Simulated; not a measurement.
# Cl8Te4, PBE: a self-consistent calculation at fixed positions

Program: an electronic-structure code (development build), plane waves with its own PAW datasets. The cell is a crystal's, with a point defect. It was generated, and needn't be a real material. It carries a charge of -2 e.

## Input

Lengths are in Å, energies in eV and positions fractional. Keys for the starting density, mixing and convergence are left out.

```yaml
crystal:
  lattice:
    - [6.648885, 0.112871, -0.061356]
    - [1.088792, 6.898727, -0.216916]
    - [0.84633, -0.134572, 7.368584]
  atoms:
    - { symbol: Cl, position: [0.530021, 0.22404, 0.899297] }
    - { symbol: Cl, position: [0.516375, 0.731975, 0.08741] }
    - { symbol: Te, position: [0.843065, 0.220331, 0.481682] }
    - { symbol: Cl, position: [0.160604, 0.794535, 0.522521] }
    - { symbol: Cl, position: [0.708684, 0.72493, 0.445693] }
    - { symbol: Cl, position: [0.272479, 0.292803, 0.572087] }
    - { symbol: Cl, position: [0.992723, 0.501027, 0.490501] }
    - { symbol: Te, position: [0.998911, 0.009432, 0.004293] }
    - { symbol: Te, position: [0.657555, 0.230855, 0.172839] }
    - { symbol: Te, position: [0.328083, 0.768287, 0.835987] }
    - { symbol: Cl, position: [0.10251, 0.468709, 0.207065] }
    - { symbol: Cl, position: [0.895106, 0.526744, 0.797833] }
kpoints:
  mp_grid: { grid: [3, 3, 3], shift: [0.5, 0.0, 0.5] }
magnetization:
  spin_polarized: false
scf:
  occupations: { method: fermi_dirac, width: 0.1323 }
  lower_state_search: "off"
hamiltonian:
  pseudopotentials: { kind: paw }
  xc: pbe
total_charge: -2
basis:
  ecutwfc: 420
```

## Result

- Free energy: -36541.3898 eV per cell, -3045.1158 eV per atom (its zero depends on the PAW datasets)
- Energy extrapolated to zero smearing: -36541.1380 eV per cell
- Valence electrons: 122
- k-points at the start of the run: 14
- Spin: not polarised

Electrons near each atom are the smooth valence density's integral over a sphere (radii in Å: Cl 1.28, Te 1.40). The spheres may overlap, only waves up to 11 Å⁻¹ are summed, and the values aren't ionic charges.

| Atom | Electrons |
|---|---|
| Cl 1 | 6.34 |
| Cl 2 | 6.27 |
| Te 3 | 14.18 |
| Cl 4 | 6.24 |
| Cl 5 | 6.20 |
| Cl 6 | 6.21 |
| Cl 7 | 6.49 |
| Te 8 | 14.20 |
| Te 9 | 14.28 |
| Te 10 | 14.11 |
| Cl 11 | 6.24 |
| Cl 12 | 6.20 |

Long-wave Fourier components of the smooth valence density, as the integral over the cell of the density times exp(-iG·r), in electrons:

| h k l | d, Å | Re | Im |
|---|---|---|---|
| 0 0 1 | 7.368 | 4.25 | -0.86 |
| 0 1 0 | 6.874 | 1.50 | -8.75 |
| 1 0 0 | 6.509 | 11.8 | 7.88 |
| 1 1 0 | 5.209 | 25.8 | -3.69 |
| 1 0 1 | 5.173 | 5.41 | -5.93 |
| 0 1 -1 | 5.157 | 31.3 | 6.78 |
| 0 1 1 | 4.905 | -1.09 | 7.17 |
| 1 0 -1 | 4.628 | -30.3 | -5.20 |
| 1 1 1 | 4.361 | 25.5 | 1.98 |
| 1 -1 0 | 4.357 | -23.8 | 5.49 |
| 1 1 -1 | 4.154 | 7.08 | 3.28 |
| 1 -1 1 | 3.938 | 10.9 | -4.91 |
| 0 0 2 | 3.684 | 20.5 | 1.67 |
| 1 -1 -1 | 3.587 | 1.35 | -3.65 |

This state isn't known to be the ground state.
